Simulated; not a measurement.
# DySmO3, revPBE0: a self-consistent calculation at fixed positions

Program: an electronic-structure code (development build), plane waves with its own PAW datasets. The cell is a known structure type with other elements put in, at an estimated volume. It was generated, and needn't be a real material.

## Input

Lengths are in Å, energies in eV and positions fractional. Keys for the starting density, mixing and convergence are left out.

```yaml
crystal:
  lattice:
    - [4.179455, 0.0, 0.0]
    - [0.0, 4.179455, 0.0]
    - [0.0, 0.0, 4.179455]
  atoms:
    - { symbol: Dy, position: [0.5, 0.5, 0.5] }
    - { symbol: Sm, position: [0.0, 0.0, 0.0] }
    - { symbol: O, position: [0.5, 0.5, 0.0] }
    - { symbol: O, position: [0.0, 0.5, 0.5] }
    - { symbol: O, position: [0.5, 0.0, 0.5] }
kpoints:
  mp_grid: { grid: [3, 3, 3], shift: [0, 0, 0] }
magnetization:
  spin_polarized: false
scf:
  occupations: { method: fermi_dirac }
hamiltonian:
  pseudopotentials: { kind: paw }
  xc: revpbe0
basis:
  ecutwfc: 420
```

## Result

The hybrid ran on the mesh above. Its free energy and density were then corrected to a 4×4×4 mesh, by adding the change that a revPBE run showed between the two meshes.

- Free energy: -20560.0339 eV per cell, -4112.0068 eV per atom (its zero depends on the PAW datasets)
- Valence electrons: 54
- Spin: not polarised

Electrons near each atom are the smooth valence density's integral over a sphere (radii in Å: Dy 1.40, Sm 1.40, O 0.95). The spheres may overlap, only waves up to 11 Å⁻¹ are summed, and the values aren't ionic charges.

| Atom | Electrons |
|---|---|
| Dy 1 | 18.48 |
| Sm 2 | 13.54 |
| O 3 | 5.75 |
| O 4 | 5.76 |
| O 5 | 5.75 |

Long-wave Fourier components of the smooth valence density, as its integral over the cell times exp(-iG·r), in electrons:

| h k l | d, Å | Re | Im |
|---|---|---|---|
| 0 0 1 | 4.179 | -9.31 | 0.00 |
| 0 1 0 | 4.179 | -9.31 | 0.00 |
| 1 0 0 | 4.179 | -9.31 | 0.00 |
| 0 1 1 | 2.955 | 16.5 | 0.00 |
| 0 1 -1 | 2.955 | 16.4 | 0.00 |
| 1 0 1 | 2.955 | 16.4 | 0.00 |
| 1 0 -1 | 2.955 | 16.5 | 0.00 |
| 1 1 0 | 2.955 | 16.4 | 0.00 |
| 1 -1 0 | 2.955 | 16.5 | 0.00 |
| 1 1 1 | 2.413 | 8.05 | 0.00 |
| 1 1 -1 | 2.413 | 8.05 | 0.00 |
| 1 -1 1 | 2.413 | 8.05 | 0.00 |
| 1 -1 -1 | 2.413 | 8.02 | 0.00 |
| 0 0 2 | 2.090 | 24.3 | 0.00 |

This state isn't known to be the ground state.
